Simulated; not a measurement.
# Pr4Se4, PBE: a self-consistent calculation at fixed positions

Program: an electronic-structure code (development build), plane waves with its own PAW datasets. The cell is strained, with displaced atoms. It was generated, and needn't be a real material.

## Input

Lengths are in Å, energies in eV and positions fractional. Keys for the starting density, mixing and convergence are left out.

```yaml
crystal:
  lattice:
    - [-6.262808, -0.172359, 0.036162]
    - [-0.036162, 0.063737, 5.955935]
    - [3.285682, 6.050648, 3.023623]
  atoms:
    - { symbol: Pr, position: [0.995412, 0.018707, 0.003226] }
    - { symbol: Pr, position: [0.497492, 0.515743, 0.998504] }
    - { symbol: Pr, position: [0.758968, 0.723041, 0.493478] }
    - { symbol: Pr, position: [0.258263, 0.260971, 0.499843] }
    - { symbol: Se, position: [0.743671, 0.238036, 0.498245] }
    - { symbol: Se, position: [0.276611, 0.726238, 0.537774] }
    - { symbol: Se, position: [0.975391, 0.526057, 0.987049] }
    - { symbol: Se, position: [0.495784, 0.990015, 0.001544] }
kpoints:
  mp_grid: { grid: [4, 4, 3], shift: [0.0, 0.0, 0.0] }
magnetization:
  spin_polarized: false
scf:
  occupations: { method: fermi_dirac }
  lower_state_search: "off"
hamiltonian:
  pseudopotentials: { kind: paw }
  xc: pbe
basis:
  ecutwfc: 420
```

## Result

- Free energy: -49627.1168 eV per cell, -6203.3896 eV per atom (its zero depends on the PAW datasets)
- Energy extrapolated to zero smearing: -49626.1884 eV per cell
- Valence electrons: 116
- k-points at the start of the run: 26
- Spin: not polarised

Electrons near each atom are the smooth valence density's integral over a sphere (radii in Å: Pr 1.40, Se 1.40). The spheres may overlap, only waves up to 11 Å⁻¹ are summed, and the values aren't ionic charges.

| Atom | Electrons |
|---|---|
| Pr 1 | 10.41 |
| Pr 2 | 10.48 |
| Pr 3 | 10.44 |
| Pr 4 | 10.43 |
| Se 5 | 15.14 |
| Se 6 | 15.17 |
| Se 7 | 15.13 |
| Se 8 | 15.16 |

Long-wave Fourier components of the smooth valence density, as the integral over the cell of the density times exp(-iG·r), in electrons:

| h k l | d, Å | Re | Im |
|---|---|---|---|
| 0 0 1 | 5.925 | 0.36 | 3.72 |
| 1 0 -1 | 5.666 | -1.08 | 0.95 |
| 1 0 0 | 5.406 | -3.04 | 2.12 |
| 0 1 1 | 5.368 | 0.21 | 1.64 |
| 0 1 0 | 5.274 | -3.20 | 2.76 |
| 1 1 0 | 4.340 | 0.02 | -1.16 |
| 1 -1 -1 | 4.285 | 0.46 | -0.05 |
| 1 -1 -2 | 3.566 | -20.7 | -2.94 |
| 1 1 -1 | 3.541 | -20.2 | -5.46 |
| 1 1 1 | 3.463 | -20.3 | -1.31 |
| 1 0 -2 | 3.429 | 3.94 | 0.36 |
| 1 -1 0 | 3.385 | -19.8 | 1.19 |
| 0 1 2 | 3.325 | 2.74 | -0.72 |
| 0 1 -1 | 3.259 | 5.16 | 4.58 |

This state isn't known to be the ground state. Spin polarisation was switched off, and a magnetic state may lie much lower.
